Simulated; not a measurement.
# NaCl, r2SCAN: a self-consistent calculation at fixed positions

Program: an electronic-structure code (development build), plane waves with its own PAW datasets. The cell is a known structure type with other elements put in, at an estimated volume. It was generated, and needn't be a real material.

## Input

Lengths are in Å, energies in eV and positions fractional. Keys for the starting density, mixing and convergence are left out.

```yaml
crystal:
  lattice:
    - [0.0, 2.949147, 2.949147]
    - [2.949147, 0.0, 2.949147]
    - [2.949147, 2.949147, 0.0]
  atoms:
    - { symbol: Na, position: [0.0, 0.0, 0.0] }
    - { symbol: Cl, position: [0.5, 0.5, 0.5] }
kpoints:
  mp_grid: { grid: [5, 5, 5], shift: [0.0, 0.0, 0.0] }
magnetization:
  spin_polarized: false
scf:
  occupations: { method: gaussian, width: 0.0299 }
  lower_state_search: "off"
hamiltonian:
  pseudopotentials: { kind: paw }
  xc: r2scan
basis:
  ecutwfc: 500
```

## Result

- Free energy: -2576.2518 eV per cell, -1288.1259 eV per atom (its zero depends on the PAW datasets)
- Energy extrapolated to zero smearing: -2576.2518 eV per cell
- Valence electrons: 16
- k-points at the start of the run: 10
- Spin: not polarised

Electrons near each atom are the smooth valence density's integral over a sphere (radii in Å: Na 1.40, Cl 1.28). The spheres may overlap, only waves up to 11 Å⁻¹ are summed, and the values aren't ionic charges.

| Atom | Electrons |
|---|---|
| Na 1 | 8.16 |
| Cl 2 | 6.22 |

Long-wave Fourier components of the smooth valence density, as its integral over the cell times exp(-iG·r), in electrons:

| h k l | d, Å | Re | Im |
|---|---|---|---|
| 0 0 1 | 3.405 | 2.77 | 0.00 |
| 0 1 0 | 3.405 | 2.77 | 0.00 |
| 1 0 0 | 3.405 | 2.77 | 0.00 |
| 1 1 1 | 3.405 | 2.77 | 0.00 |
| 0 1 1 | 2.949 | 10.1 | 0.00 |
| 1 0 1 | 2.949 | 10.1 | 0.00 |
| 1 1 0 | 2.949 | 10.1 | 0.00 |
| 1 2 1 | 2.085 | 7.07 | 0.00 |
| 2 1 1 | 2.085 | 7.07 | 0.00 |
| 0 1 -1 | 2.085 | 7.07 | 0.00 |
| 1 0 -1 | 2.085 | 7.07 | 0.00 |
| 1 1 2 | 2.085 | 7.07 | 0.00 |
| 1 -1 0 | 2.085 | 7.07 | 0.00 |
| 0 1 2 | 1.778 | 4.05 | 0.00 |

This state isn't known to be the ground state.
